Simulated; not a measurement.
# YbN, PBE: a self-consistent calculation at fixed positions

Program: an electronic-structure code (development build), plane waves with its own PAW datasets. The cell matches entry 9008771 of the Crystallography Open Database, at 0.992 times its volume per atom.

## Input

Lengths are in Å, energies in eV and positions fractional. Keys for the starting density, mixing and convergence are left out.

```yaml
crystal:
  lattice:
    - [0.0, 2.385787, 2.385787]
    - [2.385787, 0.0, 2.385787]
    - [2.385787, 2.385787, 0.0]
  atoms:
    - { symbol: Yb, position: [0.0, 0.0, 0.0] }
    - { symbol: "N", position: [0.5, 0.5, 0.5] }
kpoints:
  mp_grid: { grid: [6, 6, 6], shift: [0.0, 0.0, 0.0] }
magnetization:
  spin_polarized: false
scf:
  occupations: { method: methfessel_paxton, width: 0.0262 }
  lower_state_search: "off"
hamiltonian:
  pseudopotentials: { kind: paw }
  xc: pbe
basis:
  ecutwfc: 420
```

## Result

- Free energy: -14181.3669 eV per cell, -7090.6835 eV per atom (its zero depends on the PAW datasets)
- Energy extrapolated to zero smearing: -14181.3668 eV per cell
- Valence electrons: 29
- k-points at the start of the run: 16
- Spin: not polarised

Electrons near each atom are the smooth valence density's integral over a sphere (radii in Å: Yb 1.40, N 1.02). The spheres may overlap, only waves up to 11 Å⁻¹ are summed, and the values aren't ionic charges.

| Atom | Electrons |
|---|---|
| Yb 1 | 22.26 |
| N 2 | 4.83 |

Long-wave Fourier components of the smooth valence density, as its integral over the cell times exp(-iG·r), in electrons:

| h k l | d, Å | Re | Im |
|---|---|---|---|
| 0 0 1 | 2.755 | 12.3 | 0.00 |
| 0 1 0 | 2.755 | 12.3 | 0.00 |
| 1 0 0 | 2.755 | 12.3 | 0.00 |
| 1 1 1 | 2.755 | 12.3 | 0.00 |
| 0 1 1 | 2.386 | 16.7 | 0.00 |
| 1 0 1 | 2.386 | 16.7 | 0.00 |
| 1 1 0 | 2.386 | 16.7 | 0.00 |
| 0 1 -1 | 1.687 | 10.9 | 0.00 |
| 1 0 -1 | 1.687 | 10.9 | 0.00 |
| 1 1 2 | 1.687 | 10.9 | 0.00 |
| 1 2 1 | 1.687 | 10.9 | 0.00 |
| 1 -1 0 | 1.687 | 10.9 | 0.00 |
| 2 1 1 | 1.687 | 10.9 | 0.00 |
| 0 1 2 | 1.439 | 6.47 | 0.00 |

This state isn't known to be the ground state.
